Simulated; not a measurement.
# Ba2WNiO6, PBE: a self-consistent calculation at fixed positions

Program: an electronic-structure code (development build), plane waves with its own PAW datasets. The cell is strained, with displaced atoms. It was generated, and needn't be a real material.

## Input

Lengths are in Å, energies in eV and positions fractional. Keys for the starting density, mixing and convergence are left out.

```yaml
crystal:
  lattice:
    - [-0.053714, 4.045048, 4.03556]
    - [4.027948, -0.014402, 3.996248]
    - [4.060234, 4.038022, -0.046688]
  atoms:
    - { symbol: Ba, position: [0.243138, 0.254956, 0.244812] }
    - { symbol: Ba, position: [0.73374, 0.761826, 0.746717] }
    - { symbol: W, position: [0.998887, 0.00897, 0.003168] }
    - { symbol: Ni, position: [0.489741, 0.503073, 0.506562] }
    - { symbol: O, position: [0.755856, 0.235096, 0.251274] }
    - { symbol: O, position: [0.227294, 0.731131, 0.265841] }
    - { symbol: O, position: [0.240948, 0.747529, 0.780102] }
    - { symbol: O, position: [0.765679, 0.248874, 0.745384] }
    - { symbol: O, position: [0.23951, 0.247934, 0.741571] }
    - { symbol: O, position: [0.720507, 0.760758, 0.255179] }
kpoints:
  mp_grid: { grid: [4, 4, 4], shift: [0.5, 0.0, 0.5] }
magnetization:
  spin_polarized: false
scf:
  occupations: { method: fermi_dirac }
  lower_state_search: "off"
hamiltonian:
  pseudopotentials: { kind: paw }
  xc: pbe
basis:
  ecutwfc: 420
```

## Result

- Free energy: -31535.1795 eV per cell, -3153.5179 eV per atom (its zero depends on the PAW datasets)
- Energy extrapolated to zero smearing: -31535.1013 eV per cell
- Valence electrons: 88
- k-points at the start of the run: 32
- Spin: not polarised

Electrons near each atom are the smooth valence density's integral over a sphere (radii in Å: Ba 1.40, W 1.40, Ni 1.38, O 0.95). The spheres may overlap, only waves up to 11 Å⁻¹ are summed, and the values aren't ionic charges.

| Atom | Electrons |
|---|---|
| Ba 1 | 7.42 |
| Ba 2 | 7.42 |
| W 3 | 13.01 |
| Ni 4 | 17.73 |
| O 5 | 5.71 |
| O 6 | 5.68 |
| O 7 | 5.69 |
| O 8 | 5.68 |
| O 9 | 5.71 |
| O 10 | 5.65 |

Long-wave Fourier components of the smooth valence density, as its integral over the cell times exp(-iG·r), in electrons:

| h k l | d, Å | Re | Im |
|---|---|---|---|
| 1 0 0 | 4.718 | -4.68 | -0.98 |
| 0 0 1 | 4.707 | -5.61 | 0.34 |
| 0 1 0 | 4.658 | -5.03 | -0.24 |
| 1 1 1 | 4.636 | -3.20 | -0.62 |
| 0 1 1 | 4.070 | 24.1 | -0.78 |
| 1 0 1 | 4.049 | 24.0 | -0.20 |
| 1 1 0 | 4.039 | 23.9 | 0.52 |
| 1 0 -1 | 2.898 | 17.7 | 0.41 |
| 1 -1 0 | 2.878 | 17.4 | 4.41 |
| 1 1 2 | 2.863 | 17.6 | 1.41 |
| 0 1 -1 | 2.862 | 17.4 | 0.34 |
| 2 1 1 | 2.857 | 17.9 | -1.63 |
| 1 2 1 | 2.837 | 17.2 | -1.01 |
| 1 -1 -1 | 2.469 | -7.74 | -1.26 |

This state isn't known to be the ground state.
